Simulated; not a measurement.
# Sn2Li2V2, PBE: a self-consistent calculation at fixed positions

Program: an electronic-structure code (development build), plane waves with its own PAW datasets. The cell is a known structure type with other elements put in, at an estimated volume. It was generated, and needn't be a real material.

## Input

Lengths are in Å, energies in eV and positions fractional. Keys for the starting density, mixing and convergence are left out.

```yaml
crystal:
  lattice:
    - [2.01476013, 3.48966416, 0.0]
    - [-2.01476013, 3.48966416, 0.0]
    - [0.0, 0.0, 8.4406415]
  atoms:
    - { symbol: Sn, position: [0.3333, 0.3334, 0.25] }
    - { symbol: Sn, position: [0.6666, 0.6667, 0.75] }
    - { symbol: Li, position: [0.0, 0.0, 0.0] }
    - { symbol: Li, position: [0.0, 0.0, 0.5] }
    - { symbol: V, position: [0.3333, 0.3334, 0.75], spin: 2, spin_axis: [0.5, 0.86603, 0.0] }
    - { symbol: V, position: [0.6666, 0.6667, 0.25], spin: 2, spin_axis: [0.5, 0.86603, 0.0] }
kpoints:
  mp_grid: { grid: [5, 5, 2], shift: [0.0, 0.0, 0.5] }
magnetization:
  noncollinear: true
  spin_orbit: false
scf:
  occupations: { method: fermi_dirac }
hamiltonian:
  pseudopotentials: { kind: paw }
  xc: pbe
basis:
  ecutwfc: 420
```

## Result

- Free energy: -18276.3562 eV per cell, -3046.0594 eV per atom (its zero depends on the PAW datasets)
- Energy extrapolated to zero smearing: -18276.2751 eV per cell
- Valence electrons: 60
- k-points at the start of the run: 9
- Spin: spinor wavefunctions
- Total spin moment of the cell: about (-2.1, -3.7, 0.0) μB

Electrons near each atom are the smooth valence density's integral over a sphere (radii in Å: Sn 1.40, Li 1.40, V 1.40). The spheres may overlap, only waves up to 11 Å⁻¹ are summed, and the values aren't ionic charges. The spin moments are the program's own, under a smooth weight round each atom that overlaps its neighbours', so an atom can show some of a neighbour's spin and they needn't add up to the total.

| Atom | Electrons | Spin moment (x, y, z), μB |
|---|---|---|
| Sn 1 | 12.86 | -0.01, -0.03, 0.00 |
| Sn 2 | 12.86 | -0.01, -0.03, 0.00 |
| Li 3 | 2.57 | -0.01, -0.02, 0.00 |
| Li 4 | 2.57 | -0.01, -0.02, 0.00 |
| V 5 | 12.55 | -0.86, -1.49, 0.00 |
| V 6 | 12.55 | -0.86, -1.49, 0.00 |

Long-wave Fourier components of the smooth valence density, as its integral over the cell times exp(-iG·r), in electrons:

| h k l | d, Å | Re | Im |
|---|---|---|---|
| 0 0 2 | 4.220 | -36.9 | 0.00 |
| 0 1 0 | 3.490 | -14.4 | 0.01 |
| 1 0 0 | 3.490 | -14.4 | -0.01 |
| 1 1 0 | 3.490 | -14.4 | 0.00 |
| 0 1 1 | 3.225 | 0.14 | 0.00 |
| 0 1 -1 | 3.225 | -0.14 | 0.00 |
| 1 0 1 | 3.225 | 0.14 | 0.00 |
| 1 0 -1 | 3.225 | -0.14 | 0.00 |
| 1 1 1 | 3.225 | -0.14 | 0.00 |
| 1 1 -1 | 3.225 | 0.14 | 0.00 |
| 0 1 2 | 2.689 | 18.5 | 0.00 |
| 0 1 -2 | 2.689 | 18.5 | 0.00 |
| 1 0 2 | 2.689 | 18.5 | 0.00 |
| 1 0 -2 | 2.689 | 18.5 | 0.00 |

This state isn't known to be the ground state.
